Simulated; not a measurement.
# Zn2Pt6, PBEsol: a self-consistent calculation at fixed positions

Program: an electronic-structure code (development build), plane waves with its own PAW datasets. The cell is a known structure type with other elements put in, at an estimated volume. It was generated, and needn't be a real material.

## Input

Lengths are in Å, energies in eV and positions fractional. Keys for the starting density, mixing and convergence are left out.

```yaml
crystal:
  lattice:
    - [4.663305, 0.0, 0.0]
    - [0.0, 4.663305, 0.0]
    - [0.0, 0.0, 4.663305]
  atoms:
    - { symbol: Zn, position: [0.0, 0.0, 0.0] }
    - { symbol: Zn, position: [0.5, 0.5, 0.5] }
    - { symbol: Pt, position: [0.25, 0.0, 0.5] }
    - { symbol: Pt, position: [0.5, 0.75, 0.0] }
    - { symbol: Pt, position: [0.75, 0.0, 0.5] }
    - { symbol: Pt, position: [0.5, 0.25, 0.0] }
    - { symbol: Pt, position: [0.0, 0.5, 0.75] }
    - { symbol: Pt, position: [0.0, 0.5, 0.25] }
kpoints:
  mp_grid: { grid: [4, 4, 4], shift: [0.5, 0.5, 0.5] }
magnetization:
  spin_polarized: false
scf:
  occupations: { method: fermi_dirac }
  lower_state_search: "off"
hamiltonian:
  pseudopotentials: { kind: paw }
  xc: pbesol
basis:
  ecutwfc: 420
```

## Result

- Free energy: -80860.7405 eV per cell, -10107.5926 eV per atom (its zero depends on the PAW datasets)
- Energy extrapolated to zero smearing: -80860.6167 eV per cell
- Valence electrons: 132
- k-points at the start of the run: 4
- Spin: not polarised

Electrons near each atom are the smooth valence density's integral over a sphere (radii in Å: Zn 1.40, Pt 1.40). The spheres may overlap, only waves up to 11 Å⁻¹ are summed, and the values aren't ionic charges.

| Atom | Electrons |
|---|---|
| Zn 1 | 12.09 |
| Zn 2 | 12.09 |
| Pt 3 | 17.64 |
| Pt 4 | 17.64 |
| Pt 5 | 17.64 |
| Pt 6 | 17.64 |
| Pt 7 | 17.64 |
| Pt 8 | 17.64 |

Long-wave Fourier components of the smooth valence density, as its integral over the cell times exp(-iG·r), in electrons:

| h k l | d, Å | Re | Im |
|---|---|---|---|
| 0 1 1 | 3.297 | -5.84 | 0.00 |
| 0 1 -1 | 3.297 | -5.84 | 0.00 |
| 1 0 1 | 3.297 | -5.84 | 0.00 |
| 1 0 -1 | 3.297 | -5.84 | 0.00 |
| 1 1 0 | 3.297 | -5.84 | 0.00 |
| 1 -1 0 | 3.297 | -5.84 | 0.00 |
| 0 0 2 | 2.332 | 30.6 | 0.00 |
| 0 2 0 | 2.332 | 30.6 | 0.00 |
| 2 0 0 | 2.332 | 30.6 | 0.00 |
| 0 1 2 | 2.086 | 27.4 | 0.00 |
| 0 1 -2 | 2.086 | 27.4 | 0.00 |
| 0 2 1 | 2.086 | -27.4 | 0.00 |
| 0 2 -1 | 2.086 | -27.4 | 0.00 |
| 1 0 2 | 2.086 | -27.4 | 0.00 |

This state isn't known to be the ground state.
